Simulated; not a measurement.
# TmF, a composed functional: a self-consistent calculation at fixed positions

Program: an electronic-structure code (development build), plane waves with its own PAW datasets. The cell is a known structure type with other elements put in, then strained and with its atoms displaced. It was generated, and needn't be a real material.

## Input

Lengths are in Å, energies in eV and positions fractional. Keys for the starting density, mixing and convergence are left out.

```yaml
crystal:
  lattice:
    - [0.009423, 2.480329, 2.464862]
    - [2.445167, 0.021641, 2.452645]
    - [2.447433, 2.470378, 0.019374]
  atoms:
    - { symbol: Tm, position: [0.026784, 0.976494, 0.996387] }
    - { symbol: F, position: [0.492242, 0.497975, 0.520399] }
kpoints:
  mp_grid: { grid: [6, 6, 6], shift: [0.0, 0.0, 0.5] }
magnetization:
  spin_polarized: false
scf:
  occupations: { method: cold, width: 0.0986 }
  lower_state_search: "off"
hamiltonian:
  pseudopotentials: { kind: paw }
  xc: { exchange: b88, correlation: lda }
basis:
  ecutwfc: 420
```

## Result

- Free energy: -13845.3559 eV per cell, -6922.6780 eV per atom (its zero depends on the PAW datasets)
- Energy extrapolated to zero smearing: -13845.3711 eV per cell
- Valence electrons: 30
- k-points at the start of the run: 108
- Spin: not polarised

Electrons near each atom are the smooth valence density's integral over a sphere (radii in Å: Tm 1.40, F 0.96). The spheres may overlap, only waves up to 11 Å⁻¹ are summed, and the values aren't ionic charges.

| Atom | Electrons |
|---|---|
| Tm 1 | 21.12 |
| F 2 | 6.77 |

Long-wave Fourier components of the smooth valence density, as its integral over the cell times exp(-iG·r), in electrons:

| h k l | d, Å | Re | Im |
|---|---|---|---|
| 1 1 1 | 2.850 | 10.2 | 0.39 |
| 1 0 0 | 2.836 | 9.93 | -2.84 |
| 0 0 1 | 2.821 | 10.1 | 1.02 |
| 0 1 0 | 2.817 | 9.93 | 2.19 |
| 1 0 1 | 2.464 | 18.7 | -2.42 |
| 1 1 0 | 2.449 | 18.8 | 0.01 |
| 0 1 1 | 2.442 | 18.5 | 1.82 |
| 2 1 1 | 1.748 | 13.4 | -1.73 |
| 1 1 2 | 1.739 | 13.4 | -0.42 |
| 1 2 1 | 1.732 | 13.3 | 1.30 |
| 1 -1 0 | 1.730 | 12.9 | -2.97 |
| 1 0 -1 | 1.727 | 13.1 | -1.29 |
| 0 1 -1 | 1.726 | 13.2 | 1.72 |
| 2 1 2 | 1.492 | 5.44 | -0.78 |

This state isn't known to be the ground state.
